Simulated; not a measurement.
# SeBi2O2, PBEsol: a self-consistent calculation at fixed positions

Program: an electronic-structure code (development build), plane waves with its own PAW datasets. The cell is strained, with displaced atoms. It was generated, and needn't be a real material.

## Input

Lengths are in Å, energies in eV and positions fractional. Keys for the starting density, mixing and convergence are left out.

```yaml
crystal:
  lattice:
    - [0.054824, 3.832271, -0.022232]
    - [3.897943, 0.054824, 0.022984]
    - [1.940313, 1.978438, -6.145286]
  atoms:
    - { symbol: Se, position: [0.947583, 0.973857, 0.023936] }
    - { symbol: Bi, position: [0.35217, 0.406607, 0.265367] }
    - { symbol: Bi, position: [0.695021, 0.683979, 0.680886] }
    - { symbol: O, position: [0.510096, 0.019745, 0.019317] }
    - { symbol: O, position: [0.958108, 0.493441, 0.981619] }
kpoints:
  mp_grid: { grid: [5, 5, 3], shift: [0.0, 0.5, 0.0] }
magnetization:
  spin_polarized: false
scf:
  occupations: { method: cold, width: 0.2831 }
  lower_state_search: "off"
hamiltonian:
  pseudopotentials: { kind: paw }
  xc: pbesol
basis:
  ecutwfc: 420
```

## Result

- Free energy: -31024.1187 eV per cell, -6204.8237 eV per atom (its zero depends on the PAW datasets)
- Energy extrapolated to zero smearing: -31024.1134 eV per cell
- Valence electrons: 58
- k-points at the start of the run: 38
- Spin: not polarised

Electrons near each atom are the smooth valence density's integral over a sphere (radii in Å: Se 1.40, Bi 1.40, O 0.95). The spheres may overlap, only waves up to 11 Å⁻¹ are summed, and the values aren't ionic charges.

| Atom | Electrons |
|---|---|
| Se 1 | 16.09 |
| Bi 2 | 12.69 |
| Bi 3 | 12.64 |
| O 4 | 5.82 |
| O 5 | 5.69 |

Long-wave Fourier components of the smooth valence density, as the integral over the cell of the density times exp(-iG·r), in electrons:

| h k l | d, Å | Re | Im |
|---|---|---|---|
| 0 0 1 | 6.145 | 18.6 | -3.23 |
| 0 1 0 | 3.727 | 0.16 | 4.63 |
| 0 1 1 | 3.701 | 1.30 | -0.52 |
| 1 0 1 | 3.670 | -2.06 | 4.45 |
| 1 0 0 | 3.645 | 2.46 | 6.70 |
| 0 0 2 | 3.072 | 5.90 | -7.82 |
| 0 1 -1 | 2.841 | 21.8 | -2.38 |
| 1 0 2 | 2.815 | 22.2 | 5.84 |
| 0 1 2 | 2.807 | 23.7 | -3.31 |
| 1 0 -1 | 2.782 | 22.2 | 0.69 |
| 1 1 1 | 2.772 | 15.6 | -0.72 |
| 1 -1 0 | 2.694 | 15.2 | 2.24 |
| 1 1 0 | 2.526 | -3.28 | 6.06 |
| 1 1 2 | 2.526 | 0.65 | 1.64 |

This state isn't known to be the ground state.
